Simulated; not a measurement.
# N12Ca12B4, r2SCAN: a self-consistent calculation at fixed positions

Program: an electronic-structure code (development build), plane waves with its own PAW datasets. The cell is a slab in vacuum. It was generated, and needn't be a real material.

## Input

Lengths are in Å, energies in eV and positions fractional. Keys for the starting density, mixing and convergence are left out.

```yaml
crystal:
  lattice:
    - [5.110612, 0.0, 0.0]
    - [-2.602924, -8.7923, 0.0]
    - [0.0, 0.0, 26.01461043]
  atoms:
    - { symbol: "N", position: [0.214267, 0.298893, 0.3578612] }
    - { symbol: "N", position: [0.647841, 0.205793, 0.45015599] }
    - { symbol: "N", position: [0.086856, 0.115555, 0.54417359] }
    - { symbol: "N", position: [0.53501, 0.028408, 0.63636665] }
    - { symbol: "N", position: [0.365484, 0.599218, 0.39010418] }
    - { symbol: "N", position: [0.782205, 0.511674, 0.48012845] }
    - { symbol: "N", position: [0.225103, 0.418167, 0.57474243] }
    - { symbol: "N", position: [0.68253, 0.336794, 0.67079612] }
    - { symbol: Ca, position: [0.695845, 0.239953, 0.35089259] }
    - { symbol: Ca, position: [0.116177, 0.157547, 0.44671334] }
    - { symbol: Ca, position: [0.569327, 0.062061, 0.54017436] }
    - { symbol: Ca, position: [0.006431, 0.990921, 0.63075741] }
    - { symbol: Ca, position: [0.868381, 0.648411, 0.39623756] }
    - { symbol: Ca, position: [0.34068, 0.570464, 0.48665991] }
    - { symbol: Ca, position: [0.765025, 0.471971, 0.58058609] }
    - { symbol: Ca, position: [0.215044, 0.39322, 0.67326053] }
    - { symbol: "N", position: [0.557413, 0.987741, 0.32888247] }
    - { symbol: "N", position: [0.996096, 0.905133, 0.41921266] }
    - { symbol: "N", position: [0.436861, 0.814236, 0.51335263] }
    - { symbol: "N", position: [0.877404, 0.724857, 0.60757737] }
    - { symbol: Ca, position: [0.048208, 0.988145, 0.32673947] }
    - { symbol: Ca, position: [0.508846, 0.905832, 0.42152742] }
    - { symbol: Ca, position: [0.953418, 0.818579, 0.51589223] }
    - { symbol: Ca, position: [0.388239, 0.727766, 0.60792606] }
    - { symbol: B, position: [0.295001, 0.454369, 0.37505751] }
    - { symbol: B, position: [0.716329, 0.343954, 0.46678983] }
    - { symbol: B, position: [0.174245, 0.283579, 0.56134925] }
    - { symbol: B, position: [0.612767, 0.183948, 0.65309853] }
kpoints:
  mp_grid: { grid: [4, 2, 1], shift: [0.5, 0.5, 0.0] }
magnetization:
  spin_polarized: false
scf:
  occupations: { method: fermi_dirac }
  lower_state_search: "off"
hamiltonian:
  pseudopotentials: { kind: paw }
  xc: r2scan
efield:
  axis: 3
  dipole_correction: true
basis:
  ecutwfc: 500
```

## Result

- Free energy: -27129.3827 eV per cell, -968.9065 eV per atom (its zero depends on the PAW datasets)
- Energy extrapolated to zero smearing: -27129.2813 eV per cell
- Valence electrons: 192
- k-points at the start of the run: 4
- Spin: not polarised

Electrons near each atom are the smooth valence density's integral over a sphere (radii in Å: N 1.02, Ca 1.40, B 1.15). The spheres may overlap, only waves up to 11 Å⁻¹ are summed, and the values aren't ionic charges.

| Atom | Electrons |
|---|---|
| N 1 | 4.93 |
| N 2 | 5.16 |
| N 3 | 4.89 |
| N 4 | 4.96 |
| N 5 | 5.08 |
| N 6 | 4.90 |
| N 7 | 5.24 |
| N 8 | 4.93 |
| Ca 9 | 8.52 |
| Ca 10 | 8.54 |
| Ca 11 | 8.58 |
| Ca 12 | 8.49 |
| Ca 13 | 8.52 |
| Ca 14 | 8.59 |
| Ca 15 | 8.53 |
| Ca 16 | 8.33 |
| N 17 | 4.59 |
| N 18 | 4.74 |
| N 19 | 4.78 |
| N 20 | 4.67 |
| Ca 21 | 8.41 |
| Ca 22 | 8.51 |
| Ca 23 | 8.51 |
| Ca 24 | 8.45 |
| B 25 | 4.11 |
| B 26 | 4.07 |
| B 27 | 4.23 |
| B 28 | 3.82 |

Long-wave Fourier components of the smooth valence density, as its integral over the cell times exp(-iG·r), in electrons:

| h k l | d, Å | Re | Im |
|---|---|---|---|
| 0 0 1 | 26.015 | -150 | -0.97 |
| 0 0 2 | 13.007 | 57.2 | 0.62 |
| 0 1 0 | 8.792 | 12.2 | -4.64 |
| 0 0 3 | 8.671 | 18.4 | 0.74 |
| 0 1 1 | 8.329 | -6.76 | -13.7 |
| 0 1 -1 | 8.329 | -8.72 | 9.39 |
| 0 1 2 | 7.284 | 0.02 | 22.9 |
| 0 1 -2 | 7.284 | -2.12 | 5.21 |
| 0 0 4 | 6.504 | -36.7 | -1.38 |
| 0 1 3 | 6.174 | 1.51 | -11.6 |
| 0 1 -3 | 6.174 | 9.40 | -19.5 |
| 0 1 4 | 5.229 | 0.98 | -7.63 |
| 0 1 -4 | 5.229 | -4.68 | 12.0 |
| 0 0 5 | 5.203 | 12.3 | 0.11 |

This state isn't known to be the ground state.
